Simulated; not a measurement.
# Cs2ZnN2, r2SCAN with spin-orbit coupling: a self-consistent calculation at fixed positions

Program: an electronic-structure code (development build), plane waves with its own PAW datasets. The cell is a known structure type with other elements put in, at an estimated volume. It was generated, and needn't be a real material.

## Input

Lengths are in Å, energies in eV and positions fractional. Keys for the starting density, mixing and convergence are left out.

```yaml
crystal:
  lattice:
    - [0.0, 4.371947, 0.0]
    - [4.371947, 0.0, 0.0]
    - [2.185973, 2.185973, -6.873286]
  atoms:
    - { symbol: Cs, position: [0.3443, 0.3443, 0.3114] }
    - { symbol: Cs, position: [0.6557, 0.6557, 0.6886] }
    - { symbol: Zn, position: [0.0, 0.0, 0.0] }
    - { symbol: "N", position: [0.1411, 0.1411, 0.7178] }
    - { symbol: "N", position: [0.8589, 0.8589, 0.2822] }
kpoints:
  mp_grid: { grid: [4, 4, 3], shift: [0.0, 0.0, 0.0] }
magnetization:
  noncollinear: true
  spin_orbit: true
scf:
  occupations: { method: fermi_dirac }
hamiltonian:
  pseudopotentials: { kind: paw_fr }
  xc: r2scan
basis:
  ecutwfc: 500
```

## Result

- Free energy: -15435.7342 eV per cell, -3087.1468 eV per atom (its zero depends on the PAW datasets)
- Energy extrapolated to zero smearing: -15435.6476 eV per cell
- Valence electrons: 40
- k-points at the start of the run: 17
- Spin: spinor wavefunctions, with every site's spin moment under 0.01 μB

Electrons near each atom are the smooth valence density's integral over a sphere (radii in Å: Cs 1.40, Zn 1.40, N 1.02). The spheres may overlap, only waves up to 11 Å⁻¹ are summed, and the values aren't ionic charges.

| Atom | Electrons |
|---|---|
| Cs 1 | 6.73 |
| Cs 2 | 6.73 |
| Zn 3 | 11.56 |
| N 4 | 4.52 |
| N 5 | 4.52 |

Long-wave Fourier components of the smooth valence density, as its integral over the cell times exp(-iG·r), in electrons:

| h k l | d, Å | Re | Im |
|---|---|---|---|
| 0 0 1 | 6.873 | 3.68 | 0.00 |
| 0 1 0 | 4.166 | 9.61 | 0.00 |
| 1 0 0 | 4.166 | 9.61 | 0.00 |
| 0 1 1 | 4.166 | 9.61 | 0.00 |
| 1 0 1 | 4.166 | 9.61 | 0.00 |
| 0 0 2 | 3.437 | -3.72 | 0.00 |
| 0 1 -1 | 3.163 | 8.75 | 0.00 |
| 1 0 -1 | 3.163 | 8.75 | 0.00 |
| 0 1 2 | 3.163 | 8.75 | 0.00 |
| 1 0 2 | 3.163 | 8.75 | 0.00 |
| 1 1 1 | 3.091 | 21.9 | 0.00 |
| 1 -1 0 | 3.091 | 21.9 | 0.00 |
| 1 1 0 | 2.819 | 4.86 | 0.00 |
| 1 1 2 | 2.819 | 4.86 | 0.00 |

A later search on this cell and these settings reached a state 127 meV per atom lower, so the state above isn't the ground state.
